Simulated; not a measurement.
# Cu2Zr2S2O2, r2SCAN +U: a self-consistent calculation at fixed positions

Program: an electronic-structure code (development build), plane waves with its own PAW datasets. The cell is a known structure type with other elements put in, at an estimated volume. It was generated, and needn't be a real material.

## Input

Lengths are in Å, energies in eV and positions fractional. Keys for the starting density, mixing and convergence are left out.

```yaml
crystal:
  lattice:
    - [1.77983754, 3.0827683, 0.0]
    - [-1.77983754, 3.0827683, 0.0]
    - [0.0, 0.0, 10.76754444]
  atoms:
    - { symbol: Cu, position: [0.0, 0.0, 0.44016], spin: 1.0 }
    - { symbol: Cu, position: [0.0, 0.0, 0.94016], spin: -1.0 }
    - { symbol: Zr, position: [0.33333, 0.33334, 0.70707], spin: 0.0 }
    - { symbol: Zr, position: [0.66667, 0.66666, 0.20707], spin: 0.0 }
    - { symbol: S, position: [0.66667, 0.66666, 0.52821], spin: 0.0 }
    - { symbol: S, position: [0.33333, 0.33334, 0.02821], spin: 0.0 }
    - { symbol: O, position: [0.0, 0.0, 0.2756], spin: 0.0 }
    - { symbol: O, position: [0.0, 0.0, 0.7756], spin: 0.0 }
kpoints:
  mp_grid: { grid: [6, 6, 2], shift: [0.0, 0.0, 0.5] }
magnetization:
  spin_polarized: true
scf:
  occupations: { method: gaussian, width: 0.0556 }
hamiltonian:
  pseudopotentials: { kind: paw }
  xc: r2scan
  hubbard:
    projectors: all-electron-ortho-atomic
    sites: [{ species: Cu, l: d, u_eff: 5.58 }]
basis:
  ecutwfc: 500
```

## Result

- Free energy: -24606.5478 eV per cell, -3075.8185 eV per atom (its zero depends on the PAW datasets)
- Energy extrapolated to zero smearing: -24606.5477 eV per cell
- Valence electrons: 86
- k-points at the start of the run: 10
- Spin: collinear
- Total spin moment of the cell: about -2.0 μB

Electrons near each atom are the smooth valence density's integral over a sphere (radii in Å: Cu 1.40, Zr 1.40, S 1.32, O 0.95). The spheres may overlap, only waves up to 11 Å⁻¹ are summed, and the values aren't ionic charges. The spin moments are the program's own, from other spheres that don't overlap.

| Atom | Electrons | Spin moment, μB |
|---|---|---|
| Cu 1 | 19.42 | -0.02 |
| Cu 2 | 19.42 | -0.02 |
| Zr 3 | 10.02 | -0.37 |
| Zr 4 | 10.02 | -0.37 |
| S 5 | 5.62 | 0.00 |
| S 6 | 5.62 | 0.00 |
| O 7 | 5.84 | -0.06 |
| O 8 | 5.84 | -0.06 |

Long-wave Fourier components of the smooth valence density, as its integral over the cell times exp(-iG·r), in electrons:

| h k l | d, Å | Re | Im |
|---|---|---|---|
| 0 0 2 | 5.384 | 7.93 | 14.3 |
| 0 1 0 | 3.083 | 29.9 | 0.00 |
| 1 0 0 | 3.083 | 29.9 | 0.00 |
| 1 1 0 | 3.083 | 29.9 | 0.00 |
| 0 1 1 | 2.964 | 8.76 | -1.74 |
| 0 1 -1 | 2.964 | -8.76 | -1.74 |
| 1 0 1 | 2.964 | 8.76 | -1.74 |
| 1 0 -1 | 2.964 | -8.76 | -1.74 |
| 1 1 1 | 2.964 | -8.76 | 1.74 |
| 1 1 -1 | 2.964 | 8.76 | 1.74 |
| 0 0 4 | 2.692 | 16.8 | 29.2 |
| 0 1 2 | 2.675 | 14.7 | 24.9 |
| 0 1 -2 | 2.675 | 14.7 | -24.9 |
| 1 0 2 | 2.675 | 14.7 | 24.9 |

This state isn't known to be the ground state.
